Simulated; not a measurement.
# CrSmH3, PBE +U: a self-consistent calculation at fixed positions

Program: an electronic-structure code (development build), plane waves with its own PAW datasets. The cell is a known structure type with other elements put in, at an estimated volume. It was generated, and needn't be a real material.

## Input

Lengths are in Å, energies in eV and positions fractional. Keys for the starting density, mixing and convergence are left out.

```yaml
crystal:
  lattice:
    - [3.62858164, 0.0, 0.0]
    - [0.0, 3.62858164, 0.0]
    - [0.0, 0.0, 3.62858164]
  atoms:
    - { symbol: Cr, position: [0.0, 0.0, 0.0], spin: 3.0 }
    - { symbol: Sm, position: [0.5, 0.5, 0.5], spin: 5.0 }
    - { symbol: H, position: [0.5, 0.0, 0.0] }
    - { symbol: H, position: [0.0, 0.5, 0.0] }
    - { symbol: H, position: [0.0, 0.0, 0.5] }
kpoints:
  mp_grid: { grid: [5, 5, 5], shift: [0.5, 0.5, 0.5] }
magnetization:
  spin_polarized: true
scf:
  occupations: { method: gaussian, width: 0.0191 }
hamiltonian:
  pseudopotentials: { kind: paw }
  xc: pbe
  hubbard:
    projectors: atomic
    sites:
      - { species: Cr, l: d, u_eff: 1.9 }
      - { species: Sm, l: f, u_eff: 5.71 }
basis:
  ecutwfc: 420
```

## Result

- Free energy: -11668.6888 eV per cell, -2333.7378 eV per atom (its zero depends on the PAW datasets)
- Energy extrapolated to zero smearing: -11668.6886 eV per cell
- Valence electrons: 33
- k-points at the start of the run: 63 (the crystal's symmetry wasn't imposed)
- Spin: collinear
- Total spin moment of the cell: about 10.2 μB

Electrons near each atom are the smooth valence density's integral over a sphere (radii in Å: Cr 1.40, Sm 1.40, H 0.66). The spheres may overlap, only waves up to 11 Å⁻¹ are summed, and the values aren't ionic charges. The spin moments are the program's own, from other spheres that don't overlap.

| Atom | Electrons | Spin moment, μB |
|---|---|---|
| Cr 1 | 13.65 | 2.70 |
| Sm 2 | 13.99 | 5.78 |
| H 3 | 0.72 | 0.01 |
| H 4 | 0.72 | 0.01 |
| H 5 | 0.71 | 0.00 |

Long-wave Fourier components of the smooth valence density, as its integral over the cell times exp(-iG·r), in electrons:

| h k l | d, Å | Re | Im |
|---|---|---|---|
| 0 0 1 | 3.629 | 0.93 | 0.00 |
| 0 1 0 | 3.629 | 0.95 | 0.00 |
| 1 0 0 | 3.629 | 0.95 | 0.00 |
| 0 1 1 | 2.566 | 15.3 | 0.00 |
| 0 1 -1 | 2.566 | 15.3 | 0.00 |
| 1 0 1 | 2.566 | 15.3 | 0.00 |
| 1 0 -1 | 2.566 | 15.3 | 0.00 |
| 1 1 0 | 2.566 | 15.3 | 0.00 |
| 1 -1 0 | 2.566 | 15.3 | 0.00 |
| 1 1 1 | 2.095 | -0.20 | 0.00 |
| 1 1 -1 | 2.095 | -0.20 | 0.00 |
| 1 -1 1 | 2.095 | -0.20 | 0.00 |
| 1 -1 -1 | 2.095 | -0.20 | 0.00 |
| 0 0 2 | 1.814 | 11.6 | 0.00 |

This state isn't known to be the ground state. An open f shell has many self-consistent states, and a run often ends in a higher one.
